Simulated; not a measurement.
# Ge2Ca2Mn2, PBE: a self-consistent calculation at fixed positions

Program: an electronic-structure code (development build), plane waves with its own PAW datasets. The cell is strained, with displaced atoms. It was generated, and needn't be a real material.

## Input

Lengths are in Å, energies in eV and positions fractional. Keys for the starting density, mixing and convergence are left out.

```yaml
crystal:
  lattice:
    - [4.303608, 0.030528, 0.012285]
    - [0.030528, 4.387771, -0.01567]
    - [0.020868, -0.026617, 7.260449]
  atoms:
    - { symbol: Ge, position: [0.995073, 0.50026, 0.720049] }
    - { symbol: Ge, position: [0.493359, 0.007536, 0.280255] }
    - { symbol: Ca, position: [0.997592, 0.505559, 0.157935] }
    - { symbol: Ca, position: [0.499674, 0.007526, 0.837616] }
    - { symbol: Mn, position: [0.008235, 0.993889, 0.999924] }
    - { symbol: Mn, position: [0.495829, 0.499787, 0.007115] }
kpoints:
  mp_grid: { grid: [4, 4, 3], shift: [0.0, 0.0, 0.0] }
magnetization:
  spin_polarized: false
scf:
  occupations: { method: fermi_dirac }
  lower_state_search: "off"
hamiltonian:
  pseudopotentials: { kind: paw }
  xc: pbe
basis:
  ecutwfc: 420
```

## Result

- Free energy: -20015.3414 eV per cell, -3335.8902 eV per atom (its zero depends on the PAW datasets)
- Energy extrapolated to zero smearing: -20015.1522 eV per cell
- Valence electrons: 78
- k-points at the start of the run: 26
- Spin: not polarised

Electrons near each atom are the smooth valence density's integral over a sphere (radii in Å: Ge 1.40, Ca 1.40, Mn 1.40). The spheres may overlap, only waves up to 11 Å⁻¹ are summed, and the values aren't ionic charges.

| Atom | Electrons |
|---|---|
| Ge 1 | 12.62 |
| Ge 2 | 12.63 |
| Ca 3 | 9.05 |
| Ca 4 | 8.98 |
| Mn 5 | 14.56 |
| Mn 6 | 14.56 |

Long-wave Fourier components of the smooth valence density, as the integral over the cell of the density times exp(-iG·r), in electrons:

| h k l | d, Å | Re | Im |
|---|---|---|---|
| 0 0 1 | 7.260 | 32.6 | -0.49 |
| 0 1 0 | 4.387 | -0.03 | -0.15 |
| 1 0 0 | 4.303 | 0.00 | -1.00 |
| 0 1 -1 | 3.767 | -0.12 | 9.98 |
| 0 1 1 | 3.743 | -0.24 | -8.98 |
| 1 0 1 | 3.711 | -0.51 | 9.67 |
| 1 0 -1 | 3.692 | 0.86 | -11.4 |
| 0 0 2 | 3.630 | -2.14 | -1.14 |
| 1 1 0 | 3.094 | -9.81 | 0.29 |
| 1 -1 0 | 3.051 | -9.69 | -2.43 |
| 1 1 -1 | 2.847 | 17.6 | 0.89 |
| 1 1 1 | 2.845 | 18.0 | -0.14 |
| 1 -1 1 | 2.822 | 17.2 | -1.30 |
| 0 1 -2 | 2.807 | -0.77 | -16.6 |

This state isn't known to be the ground state. Spin polarisation was switched off, and a magnetic state may lie much lower.
